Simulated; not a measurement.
# Mg2Ba2Si2, r2SCAN with spin-orbit coupling: a self-consistent calculation at fixed positions

Program: an electronic-structure code (development build), plane waves with its own PAW datasets. The cell is strained, with displaced atoms. It was generated, and needn't be a real material.

## Input

Lengths are in Å, energies in eV and positions fractional. Keys for the starting density, mixing and convergence are left out.

```yaml
crystal:
  lattice:
    - [4.521596, -0.055018, 0.001697]
    - [-0.055018, 4.603401, -0.038077]
    - [0.002898, -0.065003, 7.933686]
  atoms:
    - { symbol: Mg, position: [0.041117, 0.966752, 0.972399] }
    - { symbol: Mg, position: [0.522748, 0.486829, 0.01314] }
    - { symbol: Ba, position: [0.495177, 0.027218, 0.683502] }
    - { symbol: Ba, position: [0.026438, 0.555958, 0.360754] }
    - { symbol: Si, position: [0.464252, 0.965487, 0.212401] }
    - { symbol: Si, position: [0.912408, 0.529521, 0.827701] }
kpoints:
  mp_grid: { grid: [4, 4, 3], shift: [0.5, 0.5, 0.5] }
magnetization:
  noncollinear: true
  spin_orbit: true
scf:
  occupations: { method: fermi_dirac }
hamiltonian:
  pseudopotentials: { kind: paw_fr }
  xc: r2scan
basis:
  ecutwfc: 500
```

## Result

- Free energy: -17033.6259 eV per cell, -2838.9377 eV per atom (its zero depends on the PAW datasets)
- Energy extrapolated to zero smearing: -17033.6159 eV per cell
- Valence electrons: 48
- k-points at the start of the run: 24
- Spin: spinor wavefunctions, with every site's spin moment under 0.01 μB

Electrons near each atom are the smooth valence density's integral over a sphere (radii in Å: Mg 1.40, Ba 1.40, Si 1.40). The spheres may overlap, only waves up to 11 Å⁻¹ are summed, and the values aren't ionic charges.

| Atom | Electrons |
|---|---|
| Mg 1 | 9.11 |
| Mg 2 | 9.13 |
| Ba 3 | 7.42 |
| Ba 4 | 7.40 |
| Si 5 | 3.21 |
| Si 6 | 3.42 |

Long-wave Fourier components of the smooth valence density, as the integral over the cell of the density times exp(-iG·r), in electrons:

| h k l | d, Å | Re | Im |
|---|---|---|---|
| 0 0 1 | 7.933 | 12.3 | 1.71 |
| 0 1 0 | 4.602 | 0.08 | 3.12 |
| 1 0 0 | 4.521 | -0.55 | -1.30 |
| 0 1 -1 | 4.009 | -1.63 | -5.96 |
| 0 0 2 | 3.966 | 7.61 | 3.50 |
| 0 1 1 | 3.953 | 2.21 | 6.91 |
| 1 0 1 | 3.928 | -2.60 | -2.83 |
| 1 0 -1 | 3.927 | 0.46 | 3.11 |
| 1 -1 0 | 3.264 | 3.51 | -7.53 |
| 1 1 0 | 3.187 | 5.09 | 0.46 |
| 1 -1 1 | 3.032 | 17.5 | -4.04 |
| 0 1 -2 | 3.029 | -0.24 | 4.28 |
| 1 -1 -1 | 3.006 | 14.9 | -4.79 |
| 1 0 2 | 2.982 | 2.20 | 9.87 |

This state isn't known to be the ground state.
